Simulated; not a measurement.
# NbH2, B3LYP: a self-consistent calculation at fixed positions

Program: an electronic-structure code (development build), plane waves with its own PAW datasets. The cell matches entry 9009022 of the Crystallography Open Database, at 0.983 times its volume per atom.

## Input

Lengths are in Å, energies in eV and positions fractional. Keys for the starting density, mixing and convergence are left out.

```yaml
crystal:
  lattice:
    - [0.0, 2.2683388, 2.2683388]
    - [2.2683388, 0.0, 2.2683388]
    - [2.2683388, 2.2683388, 0.0]
  atoms:
    - { symbol: Nb, position: [0.0, 0.0, 0.0], spin: 1.0 }
    - { symbol: H, position: [0.25, 0.25, 0.25], spin: 0.0 }
    - { symbol: H, position: [0.75, 0.75, 0.75], spin: 0.0 }
kpoints:
  mp_grid: { grid: [7, 7, 7], shift: [0, 0, 0] }
magnetization:
  spin_polarized: true
scf:
  occupations: { method: fermi_dirac, width: 0.1087 }
hamiltonian:
  pseudopotentials: { kind: paw }
  xc: b3lyp
basis:
  ecutwfc: 420
```

## Result

- Free energy: -4596.1064 eV per cell, -1532.0355 eV per atom (its zero depends on the PAW datasets)
- Energy extrapolated to zero smearing: -4596.0984 eV per cell
- Valence electrons: 15
- k-points at the start of the run: 20
- Spin: collinear
- Total spin moment of the cell: about -0.1 μB

Electrons near each atom are the smooth valence density's integral over a sphere (radii in Å: Nb 1.40, H 0.66). The spheres may overlap, only waves up to 11 Å⁻¹ are summed, and the values aren't ionic charges. The spin moments are the program's own, from other spheres that don't overlap.

| Atom | Electrons | Spin moment, μB |
|---|---|---|
| Nb 1 | 11.52 | -0.06 |
| H 2 | 0.78 | 0.00 |
| H 3 | 0.78 | 0.00 |

Long-wave Fourier components of the smooth valence density, as its integral over the cell times exp(-iG·r), in electrons:

| h k l | d, Å | Re | Im |
|---|---|---|---|
| 0 0 1 | 2.619 | 5.71 | 0.00 |
| 0 1 0 | 2.619 | 5.71 | 0.00 |
| 1 0 0 | 2.619 | 5.71 | 0.00 |
| 1 1 1 | 2.619 | 5.71 | 0.00 |
| 0 1 1 | 2.268 | 3.56 | 0.00 |
| 1 0 1 | 2.268 | 3.56 | 0.00 |
| 1 1 0 | 2.268 | 3.56 | 0.00 |
| 0 1 -1 | 1.604 | 2.88 | 0.00 |
| 1 0 -1 | 1.604 | 2.88 | 0.00 |
| 1 1 2 | 1.604 | 2.88 | 0.00 |
| 1 -1 0 | 1.604 | 2.88 | 0.00 |
| 1 2 1 | 1.604 | 2.88 | 0.00 |
| 2 1 1 | 1.604 | 2.88 | 0.00 |
| 0 1 2 | 1.368 | 1.26 | 0.00 |

This state isn't known to be the ground state.
